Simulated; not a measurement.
# Ho2Ir4, PBE: a self-consistent calculation at fixed positions

Program: an electronic-structure code (development build), plane waves with its own PAW datasets. The cell is a known structure type with other elements put in, at an estimated volume. It was generated, and needn't be a real material.

## Input

Lengths are in Å, energies in eV and positions fractional. Keys for the starting density, mixing and convergence are left out.

```yaml
crystal:
  lattice:
    - [0.0, 3.720364, 3.720364]
    - [3.720364, 0.0, 3.720364]
    - [3.720364, 3.720364, 0.0]
  atoms:
    - { symbol: Ho, position: [0.0, 0.0, 0.0] }
    - { symbol: Ho, position: [0.25, 0.25, 0.25] }
    - { symbol: Ir, position: [0.625, 0.625, 0.625] }
    - { symbol: Ir, position: [0.125, 0.625, 0.625] }
    - { symbol: Ir, position: [0.625, 0.625, 0.125] }
    - { symbol: Ir, position: [0.625, 0.125, 0.625] }
kpoints:
  mp_grid: { grid: [4, 4, 4], shift: [0.0, 0.0, 0.0] }
magnetization:
  spin_polarized: false
scf:
  occupations: { method: fermi_dirac }
  lower_state_search: "off"
hamiltonian:
  pseudopotentials: { kind: paw }
  xc: pbe
basis:
  ecutwfc: 420
```

## Result

- Free energy: -70379.2579 eV per cell, -11729.8763 eV per atom (its zero depends on the PAW datasets)
- Energy extrapolated to zero smearing: -70378.5765 eV per cell
- Valence electrons: 110
- k-points at the start of the run: 8
- Spin: not polarised

Electrons near each atom are the smooth valence density's integral over a sphere (radii in Å: Ho 1.40, Ir 1.40). The spheres may overlap, only waves up to 11 Å⁻¹ are summed, and the values aren't ionic charges.

| Atom | Electrons |
|---|---|
| Ho 1 | 19.11 |
| Ho 2 | 19.11 |
| Ir 3 | 16.24 |
| Ir 4 | 16.24 |
| Ir 5 | 16.24 |
| Ir 6 | 16.24 |

Long-wave Fourier components of the smooth valence density, as its integral over the cell times exp(-iG·r), in electrons:

| h k l | d, Å | Re | Im |
|---|---|---|---|
| 0 0 1 | 4.296 | -1.76 | 1.76 |
| 0 1 0 | 4.296 | -1.76 | 1.76 |
| 1 0 0 | 4.296 | -1.76 | 1.76 |
| 1 1 1 | 4.296 | -1.76 | -1.76 |
| 1 2 1 | 2.631 | 24.4 | 0.00 |
| 2 1 1 | 2.631 | 24.4 | 0.00 |
| 0 1 -1 | 2.631 | 24.4 | 0.00 |
| 1 0 -1 | 2.631 | 24.4 | 0.00 |
| 1 1 2 | 2.631 | 24.4 | 0.00 |
| 1 -1 0 | 2.631 | 24.4 | 0.00 |
| 0 1 2 | 2.244 | 20.4 | 20.4 |
| 0 2 1 | 2.244 | 20.4 | 20.4 |
| 1 0 2 | 2.244 | 20.4 | 20.4 |
| 1 2 2 | 2.244 | 20.4 | -20.4 |

This state isn't known to be the ground state.
